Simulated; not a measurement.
# Tl2Ga2Se4, PBE: a self-consistent calculation at fixed positions

Program: an electronic-structure code (development build), plane waves with its own PAW datasets. The cell is a crystal's, with a point defect. It was generated, and needn't be a real material.

## Input

Lengths are in Å, energies in eV and positions fractional. Keys for the starting density, mixing and convergence are left out.

```yaml
crystal:
  lattice:
    - [0.03011, -0.054665, 6.47424]
    - [4.167481, -4.046699, 3.290314]
    - [4.087151, 3.996479, -3.252527]
  atoms:
    - { symbol: Tl, position: [0.243603, 0.010334, 0.009399] }
    - { symbol: Ga, position: [0.763724, 0.025301, 0.006282] }
    - { symbol: Ga, position: [0.745182, 0.503603, 0.513567] }
    - { symbol: Tl, position: [0.270943, 0.486717, 0.516693] }
    - { symbol: Se, position: [0.665283, 0.497787, 0.820255] }
    - { symbol: Se, position: [0.176204, 0.174906, 0.51785] }
    - { symbol: Se, position: [0.354317, 0.504027, 0.176556] }
    - { symbol: Se, position: [0.852982, 0.804649, 0.491673] }
kpoints:
  mp_grid: { grid: [4, 3, 3], shift: [0.5, 0.5, 0.5] }
magnetization:
  spin_polarized: false
scf:
  occupations: { method: fermi_dirac }
  lower_state_search: "off"
hamiltonian:
  pseudopotentials: { kind: paw }
  xc: pbe
basis:
  ecutwfc: 420
```

## Result

- Free energy: -52331.8632 eV per cell, -6541.4829 eV per atom (its zero depends on the PAW datasets)
- Energy extrapolated to zero smearing: -52331.8620 eV per cell
- Valence electrons: 116
- k-points at the start of the run: 18
- Spin: not polarised

Electrons near each atom are the smooth valence density's integral over a sphere (radii in Å: Tl 1.40, Ga 1.40, Se 1.40). The spheres may overlap, only waves up to 11 Å⁻¹ are summed, and the values aren't ionic charges.

| Atom | Electrons |
|---|---|
| Tl 1 | 11.12 |
| Ga 2 | 11.46 |
| Ga 3 | 12.18 |
| Tl 4 | 11.70 |
| Se 5 | 15.21 |
| Se 6 | 15.07 |
| Se 7 | 15.05 |
| Se 8 | 15.11 |

Long-wave Fourier components of the smooth valence density, as the integral over the cell of the density times exp(-iG·r), in electrons:

| h k l | d, Å | Re | Im |
|---|---|---|---|
| 0 1 0 | 5.775 | -17.4 | -2.22 |
| 0 0 1 | 5.705 | -15.9 | 1.95 |
| 1 1 0 | 5.116 | 3.11 | -1.02 |
| 1 0 -1 | 5.071 | 0.47 | 0.04 |
| 1 1 -1 | 5.071 | 2.68 | 2.83 |
| 1 0 0 | 4.988 | -1.20 | 1.73 |
| 0 1 1 | 4.127 | 19.5 | -4.76 |
| 0 1 -1 | 3.994 | 14.5 | 0.05 |
| 2 1 -1 | 3.237 | 12.5 | -3.68 |
| 1 2 0 | 3.224 | -32.4 | 3.32 |
| 1 -1 -1 | 3.181 | -35.5 | 7.48 |
| 1 2 -1 | 3.181 | 35.7 | -0.05 |
| 1 1 1 | 3.179 | 38.3 | 1.55 |
| 1 0 -2 | 3.178 | 37.3 | 1.55 |

This state isn't known to be the ground state.
